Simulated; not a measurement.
# Lu2Si2Au2, r2SCAN: a self-consistent calculation at fixed positions

Program: an electronic-structure code (development build), plane waves with its own PAW datasets. The cell is strained, with displaced atoms. It was generated, and needn't be a real material.

## Input

Lengths are in Å, energies in eV and positions fractional. Keys for the starting density, mixing and convergence are left out.

```yaml
crystal:
  lattice:
    - [2.143651, 3.6945, 0.001819]
    - [-2.122207, 3.682119, 0.001287]
    - [0.000892, 0.003005, 7.176284]
  atoms:
    - { symbol: Lu, position: [0.012986, 0.012842, 0.013633] }
    - { symbol: Lu, position: [0.028092, 0.993798, 0.496169] }
    - { symbol: Si, position: [0.322866, 0.360668, 0.316054] }
    - { symbol: Si, position: [0.316266, 0.322558, 0.710329] }
    - { symbol: Au, position: [0.661815, 0.679809, 0.193328] }
    - { symbol: Au, position: [0.682018, 0.708454, 0.779094] }
kpoints:
  mp_grid: { grid: [5, 5, 3], shift: [0.0, 0.5, 0.5] }
magnetization:
  spin_polarized: false
scf:
  occupations: { method: fermi_dirac }
  lower_state_search: "off"
hamiltonian:
  pseudopotentials: { kind: paw }
  xc: r2scan
basis:
  ecutwfc: 500
```

## Result

- Free energy: -57096.8922 eV per cell, -9516.1487 eV per atom (its zero depends on the PAW datasets)
- Energy extrapolated to zero smearing: -57096.8762 eV per cell
- Valence electrons: 96
- k-points at the start of the run: 38
- Spin: not polarised

Electrons near each atom are the smooth valence density's integral over a sphere (radii in Å: Lu 1.40, Si 1.40, Au 1.40). The spheres may overlap, only waves up to 11 Å⁻¹ are summed, and the values aren't ionic charges.

| Atom | Electrons |
|---|---|
| Lu 1 | 22.95 |
| Lu 2 | 22.99 |
| Si 3 | 3.50 |
| Si 4 | 3.63 |
| Au 5 | 18.15 |
| Au 6 | 18.19 |

Long-wave Fourier components of the smooth valence density, as the integral over the cell of the density times exp(-iG·r), in electrons:

| h k l | d, Å | Re | Im |
|---|---|---|---|
| 0 0 1 | 7.176 | 7.01 | -1.56 |
| 1 0 0 | 3.702 | 23.5 | 16.1 |
| 1 1 0 | 3.688 | 17.9 | -23.0 |
| 0 1 0 | 3.683 | 26.9 | 22.0 |
| 0 0 2 | 3.588 | 12.2 | -5.89 |
| 1 0 1 | 3.291 | -4.12 | 7.58 |
| 1 0 -1 | 3.289 | -1.38 | 9.31 |
| 1 1 1 | 3.281 | -6.07 | -11.8 |
| 1 1 -1 | 3.279 | -1.61 | -0.93 |
| 0 1 1 | 3.277 | -3.22 | 4.91 |
| 0 1 -1 | 3.277 | -0.87 | 4.70 |
| 1 0 2 | 2.577 | 41.2 | -18.1 |
| 1 0 -2 | 2.576 | 36.4 | -18.0 |
| 1 1 2 | 2.573 | 38.5 | 5.80 |

This state isn't known to be the ground state.
